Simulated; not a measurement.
# Ru3U, a composed functional: a self-consistent calculation at fixed positions

Program: an electronic-structure code (development build), plane waves with its own PAW datasets. The cell matches entry 1538274 of the Crystallography Open Database, at 1.019 times its volume per atom.

## Input

Lengths are in Å, energies in eV and positions fractional. Keys for the starting density, mixing and convergence are left out.

```yaml
crystal:
  lattice:
    - [4.01327347, 0.0, 0.0]
    - [0.0, 4.01327347, 0.0]
    - [0.0, 0.0, 4.01327347]
  atoms:
    - { symbol: Ru, position: [0.0, 0.5, 0.5] }
    - { symbol: Ru, position: [0.5, 0.0, 0.5] }
    - { symbol: Ru, position: [0.5, 0.5, 0.0] }
    - { symbol: U, position: [0.0, 0.0, 0.0] }
kpoints:
  mp_grid: { grid: [5, 5, 5], shift: [0.0, 0.0, 0.0] }
magnetization:
  spin_polarized: false
scf:
  occupations: { method: fermi_dirac, width: 0.0246 }
  lower_state_search: "off"
hamiltonian:
  pseudopotentials: { kind: paw }
  xc: { exchange: { b88: 0.28, pbe: 0.72 }, correlation: pbe }
basis:
  ecutwfc: 420
```

## Result

- Free energy: -31756.4716 eV per cell, -7939.1179 eV per atom (its zero depends on the PAW datasets)
- Energy extrapolated to zero smearing: -31756.4665 eV per cell
- Valence electrons: 62
- k-points at the start of the run: 10
- Spin: not polarised

Electrons near each atom are the smooth valence density's integral over a sphere (radii in Å: Ru 1.40, U 1.40). The spheres may overlap, only waves up to 11 Å⁻¹ are summed, and the values aren't ionic charges.

| Atom | Electrons |
|---|---|
| Ru 1 | 15.32 |
| Ru 2 | 15.32 |
| Ru 3 | 15.32 |
| U 4 | 11.26 |

Long-wave Fourier components of the smooth valence density, as the integral over the cell of the density times exp(-iG·r), in electrons:

| h k l | d, Å | Re | Im |
|---|---|---|---|
| 0 0 1 | 4.013 | -3.86 | 0.00 |
| 0 1 0 | 4.013 | -3.86 | 0.00 |
| 1 0 0 | 4.013 | -3.86 | 0.00 |
| 0 1 1 | 2.838 | -4.25 | 0.00 |
| 0 1 -1 | 2.838 | -4.25 | 0.00 |
| 1 0 1 | 2.838 | -4.25 | 0.00 |
| 1 0 -1 | 2.838 | -4.25 | 0.00 |
| 1 1 0 | 2.838 | -4.25 | 0.00 |
| 1 -1 0 | 2.838 | -4.25 | 0.00 |
| 1 1 1 | 2.317 | 24.6 | 0.00 |
| 1 1 -1 | 2.317 | 24.6 | 0.00 |
| 1 -1 1 | 2.317 | 24.6 | 0.00 |
| 1 -1 -1 | 2.317 | 24.6 | 0.00 |
| 0 0 2 | 2.007 | 19.2 | 0.00 |

This state isn't known to be the ground state.
